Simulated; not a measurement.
# Sm2Cl4, PBE: a self-consistent calculation at fixed positions

Program: an electronic-structure code (development build), plane waves with its own PAW datasets. The cell is a known structure type with other elements put in, at an estimated volume. It was generated, and needn't be a real material.

## Input

Lengths are in Å, energies in eV and positions fractional. Keys for the starting density, mixing and convergence are left out.

```yaml
crystal:
  lattice:
    - [3.4044923, 3.4044923, 0.0]
    - [-3.4044923, 3.4044923, 0.0]
    - [0.0, 0.0, 6.8089846]
  atoms:
    - { symbol: Sm, position: [0.0, 0.0, 0.0], spin: 6.0 }
    - { symbol: Sm, position: [0.5, 0.5, 0.5], spin: 6.0 }
    - { symbol: Cl, position: [0.5, 0.0, 0.25] }
    - { symbol: Cl, position: [0.0, 0.5, 0.75] }
    - { symbol: Cl, position: [0.5, 0.0, 0.75] }
    - { symbol: Cl, position: [0.0, 0.5, 0.25] }
kpoints:
  mp_grid: { grid: [4, 4, 3], shift: [0.5, 0.5, 0.5] }
magnetization:
  spin_polarized: true
scf:
  occupations: { method: fermi_dirac, width: 0.054 }
hamiltonian:
  pseudopotentials: { kind: paw }
  xc: pbe
basis:
  ecutwfc: 420
```

## Result

- Free energy: -20821.0185 eV per cell, -3470.1697 eV per atom (its zero depends on the PAW datasets)
- Energy extrapolated to zero smearing: -20820.9606 eV per cell
- Valence electrons: 60
- k-points at the start of the run: 6
- Spin: collinear
- Total spin moment of the cell: about 12.0 μB

Electrons near each atom are the smooth valence density's integral over a sphere (radii in Å: Sm 1.40, Cl 1.28). The spheres may overlap, only waves up to 11 Å⁻¹ are summed, and the values aren't ionic charges. The spin moments are the program's own, from other spheres that don't overlap.

| Atom | Electrons | Spin moment, μB |
|---|---|---|
| Sm 1 | 13.77 | 5.83 |
| Sm 2 | 13.77 | 5.83 |
| Cl 3 | 6.28 | -0.01 |
| Cl 4 | 6.28 | -0.01 |
| Cl 5 | 6.28 | -0.01 |
| Cl 6 | 6.28 | -0.01 |

Long-wave Fourier components of the smooth valence density, as the integral over the cell of the density times exp(-iG·r), in electrons:

| h k l | d, Å | Re | Im |
|---|---|---|---|
| 0 1 1 | 3.931 | 21.8 | 0.00 |
| 0 1 -1 | 3.931 | 21.8 | 0.00 |
| 1 0 1 | 3.931 | 21.8 | 0.00 |
| 1 0 -1 | 3.931 | 21.8 | 0.00 |
| 0 0 2 | 3.405 | 3.03 | 0.00 |
| 1 1 0 | 3.405 | 3.03 | 0.00 |
| 1 -1 0 | 3.405 | 3.03 | 0.00 |
| 0 2 0 | 2.407 | 23.5 | 0.00 |
| 1 1 2 | 2.407 | 23.5 | 0.00 |
| 1 1 -2 | 2.407 | 23.5 | 0.00 |
| 1 -1 2 | 2.407 | 23.5 | 0.00 |
| 1 -1 -2 | 2.407 | 23.5 | 0.00 |
| 2 0 0 | 2.407 | 23.5 | 0.00 |
| 0 1 3 | 2.053 | 11.1 | 0.00 |

This state isn't known to be the ground state. An open f shell has many self-consistent states, and a run often ends in a higher one.
